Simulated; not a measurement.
# ScInAg2, PBE: a self-consistent calculation at fixed positions

Program: an electronic-structure code (development build), plane waves with its own PAW datasets. The cell matches entry 1509650 of the Crystallography Open Database, at 0.977 times its volume per atom.

## Input

Lengths are in Å, energies in eV and positions fractional. Keys for the starting density, mixing and convergence are left out.

```yaml
crystal:
  lattice:
    - [0.0, 3.333647, 3.333647]
    - [3.333647, 0.0, 3.333647]
    - [3.333647, 3.333647, 0.0]
  atoms:
    - { symbol: Sc, position: [0.5, 0.5, 0.5] }
    - { symbol: In, position: [0.0, 0.0, 0.0] }
    - { symbol: Ag, position: [0.25, 0.25, 0.25] }
    - { symbol: Ag, position: [0.75, 0.75, 0.75] }
kpoints:
  mp_grid: { grid: [5, 5, 5], shift: [0.0, 0.0, 0.0] }
magnetization:
  spin_polarized: false
scf:
  occupations: { method: fermi_dirac }
  lower_state_search: "off"
hamiltonian:
  pseudopotentials: { kind: paw }
  xc: pbe
basis:
  ecutwfc: 420
```

## Result

- Free energy: -22915.9793 eV per cell, -5728.9948 eV per atom (its zero depends on the PAW datasets)
- Energy extrapolated to zero smearing: -22915.9545 eV per cell
- Valence electrons: 62
- k-points at the start of the run: 10
- Spin: not polarised

Electrons near each atom are the smooth valence density's integral over a sphere (radii in Å: Sc 1.40, In 1.40, Ag 1.40). The spheres may overlap, only waves up to 11 Å⁻¹ are summed, and the values aren't ionic charges.

| Atom | Electrons |
|---|---|
| Sc 1 | 9.55 |
| In 2 | 11.58 |
| Ag 3 | 18.21 |
| Ag 4 | 18.21 |

Long-wave Fourier components of the smooth valence density, as its integral over the cell times exp(-iG·r), in electrons:

| h k l | d, Å | Re | Im |
|---|---|---|---|
| 0 0 1 | 3.849 | 1.56 | 0.00 |
| 0 1 0 | 3.849 | 1.56 | 0.00 |
| 1 0 0 | 3.849 | 1.56 | 0.00 |
| 1 1 1 | 3.849 | 1.56 | 0.00 |
| 0 1 1 | 3.334 | -12.0 | 0.00 |
| 1 0 1 | 3.334 | -12.0 | 0.00 |
| 1 1 0 | 3.334 | -12.0 | 0.00 |
| 1 2 1 | 2.357 | 31.1 | 0.00 |
| 2 1 1 | 2.357 | 31.1 | 0.00 |
| 0 1 -1 | 2.357 | 31.1 | 0.00 |
| 1 0 -1 | 2.357 | 31.1 | 0.00 |
| 1 1 2 | 2.357 | 31.1 | 0.00 |
| 1 -1 0 | 2.357 | 31.1 | 0.00 |
| 1 2 0 | 2.010 | 0.63 | 0.00 |

This state isn't known to be the ground state.
